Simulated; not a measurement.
# Ge4Rh4Tb4, PBE: a self-consistent calculation at fixed positions

Program: an electronic-structure code (development build), plane waves with its own PAW datasets. The cell is a known structure type with other elements put in, at an estimated volume. It was generated, and needn't be a real material.

## Input

Lengths are in Å, energies in eV and positions fractional. Keys for the starting density, mixing and convergence are left out.

```yaml
crystal:
  lattice:
    - [6.796014, 0.0, 0.0]
    - [0.0, 4.253562, 0.0]
    - [0.0, 0.0, 7.559758]
  atoms:
    - { symbol: Ge, position: [0.788, 0.25, 0.607] }
    - { symbol: Ge, position: [0.712, 0.75, 0.107] }
    - { symbol: Ge, position: [0.288, 0.25, 0.893] }
    - { symbol: Ge, position: [0.212, 0.75, 0.393] }
    - { symbol: Rh, position: [0.155, 0.25, 0.561] }
    - { symbol: Rh, position: [0.345, 0.75, 0.061] }
    - { symbol: Rh, position: [0.655, 0.25, 0.939] }
    - { symbol: Rh, position: [0.845, 0.75, 0.439] }
    - { symbol: Tb, position: [0.506, 0.25, 0.301] }
    - { symbol: Tb, position: [0.994, 0.75, 0.801] }
    - { symbol: Tb, position: [0.006, 0.25, 0.199] }
    - { symbol: Tb, position: [0.494, 0.75, 0.699] }
kpoints:
  mp_grid: { grid: [3, 4, 3], shift: [0.5, 0.5, 0.5] }
magnetization:
  spin_polarized: false
scf:
  occupations: { method: fermi_dirac }
  lower_state_search: "off"
hamiltonian:
  pseudopotentials: { kind: paw }
  xc: pbe
basis:
  ecutwfc: 420
```

## Result

- Free energy: -82556.7351 eV per cell, -6879.7279 eV per atom (its zero depends on the PAW datasets)
- Energy extrapolated to zero smearing: -82555.1439 eV per cell
- Valence electrons: 200
- k-points at the start of the run: 8
- Spin: not polarised

Electrons near each atom are the smooth valence density's integral over a sphere (radii in Å: Ge 1.40, Rh 1.40, Tb 1.40). The spheres may overlap, only waves up to 11 Å⁻¹ are summed, and the values aren't ionic charges.

| Atom | Electrons |
|---|---|
| Ge 1 | 13.26 |
| Ge 2 | 13.26 |
| Ge 3 | 13.26 |
| Ge 4 | 13.26 |
| Rh 5 | 16.43 |
| Rh 6 | 16.43 |
| Rh 7 | 16.43 |
| Rh 8 | 16.43 |
| Tb 9 | 16.96 |
| Tb 10 | 16.96 |
| Tb 11 | 16.96 |
| Tb 12 | 16.96 |

Long-wave Fourier components of the smooth valence density, as its integral over the cell times exp(-iG·r), in electrons:

| h k l | d, Å | Re | Im |
|---|---|---|---|
| 1 0 1 | 5.054 | -19.2 | 0.00 |
| 1 0 -1 | 5.054 | -19.2 | 0.00 |
| 0 0 2 | 3.780 | 2.52 | 0.00 |
| 0 1 1 | 3.707 | -5.40 | 0.00 |
| 0 1 -1 | 3.707 | 5.40 | 0.00 |
| 2 0 0 | 3.398 | -3.49 | 0.00 |
| 1 0 2 | 3.303 | 11.0 | 0.00 |
| 1 0 -2 | 3.303 | -11.0 | 0.00 |
| 1 1 1 | 3.254 | 3.80 | 0.00 |
| 1 1 -1 | 3.254 | 3.80 | 0.00 |
| 1 -1 1 | 3.254 | -3.80 | 0.00 |
| 1 -1 -1 | 3.254 | -3.80 | 0.00 |
| 2 0 1 | 3.099 | 0.56 | 0.00 |
| 2 0 -1 | 3.099 | -0.56 | 0.00 |

This state isn't known to be the ground state.
